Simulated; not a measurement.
# Cu2ZnSnS4, PBE: a self-consistent calculation at fixed positions

Program: an electronic-structure code (development build), plane waves with its own PAW datasets. The cell matches entry 4328658 of the Crystallography Open Database, at 1.034 times its volume per atom.

## Input

Lengths are in Å, energies in eV and positions fractional. Keys for the starting density, mixing and convergence are left out.

```yaml
crystal:
  lattice:
    - [0.0, 5.494164, 0.0]
    - [5.494164, 0.0, 0.0]
    - [2.747082, 2.747082, -5.48466]
  atoms:
    - { symbol: Cu, position: [0.0, 0.0, 0.0] }
    - { symbol: Cu, position: [0.75, 0.25, 0.5] }
    - { symbol: Zn, position: [0.25, 0.75, 0.5] }
    - { symbol: Sn, position: [0.5, 0.5, 0.0] }
    - { symbol: S, position: [0.37161, 0.88441, 0.74358] }
    - { symbol: S, position: [0.11559, 0.11519, 0.25642] }
    - { symbol: S, position: [0.88481, 0.37201, 0.74358] }
    - { symbol: S, position: [0.62799, 0.62839, 0.25642] }
kpoints:
  mp_grid: { grid: [4, 4, 4], shift: [0.0, 0.0, 0.0] }
magnetization:
  spin_polarized: false
scf:
  occupations: { method: fermi_dirac, width: 0.0175 }
  lower_state_search: "off"
hamiltonian:
  pseudopotentials: { kind: paw }
  xc: pbe
basis:
  ecutwfc: 420
```

## Result

- Free energy: -26205.4861 eV per cell, -3275.6858 eV per atom (its zero depends on the PAW datasets)
- Energy extrapolated to zero smearing: -26205.4861 eV per cell
- Valence electrons: 88
- k-points at the start of the run: 14
- Spin: not polarised

Electrons near each atom are the smooth valence density's integral over a sphere (radii in Å: Cu 1.40, Zn 1.40, Sn 1.40, S 1.32). The spheres may overlap, only waves up to 11 Å⁻¹ are summed, and the values aren't ionic charges.

| Atom | Electrons |
|---|---|
| Cu 1 | 18.61 |
| Cu 2 | 18.61 |
| Zn 3 | 11.42 |
| Sn 4 | 12.35 |
| S 5 | 5.42 |
| S 6 | 5.42 |
| S 7 | 5.42 |
| S 8 | 5.42 |

Long-wave Fourier components of the smooth valence density, as its integral over the cell times exp(-iG·r), in electrons:

| h k l | d, Å | Re | Im |
|---|---|---|---|
| 0 0 1 | 5.485 | 0.16 | 0.00 |
| 0 1 0 | 4.912 | 6.58 | -6.78 |
| 0 1 1 | 4.912 | 6.58 | 6.78 |
| 1 0 0 | 4.912 | 6.58 | 6.78 |
| 1 0 1 | 4.912 | 6.58 | -6.78 |
| 1 1 1 | 3.885 | 0.21 | 0.00 |
| 1 -1 0 | 3.885 | 0.21 | 0.00 |
| 1 1 0 | 3.170 | 46.9 | -11.5 |
| 1 1 2 | 3.170 | 46.9 | 11.5 |
| 1 -1 1 | 3.170 | 46.9 | -11.5 |
| 1 -1 -1 | 3.170 | 46.9 | 11.5 |
| 0 1 2 | 3.044 | 6.25 | -6.24 |
| 0 1 -1 | 3.044 | 6.25 | 6.24 |
| 1 0 2 | 3.044 | 6.25 | 6.24 |

This state isn't known to be the ground state.
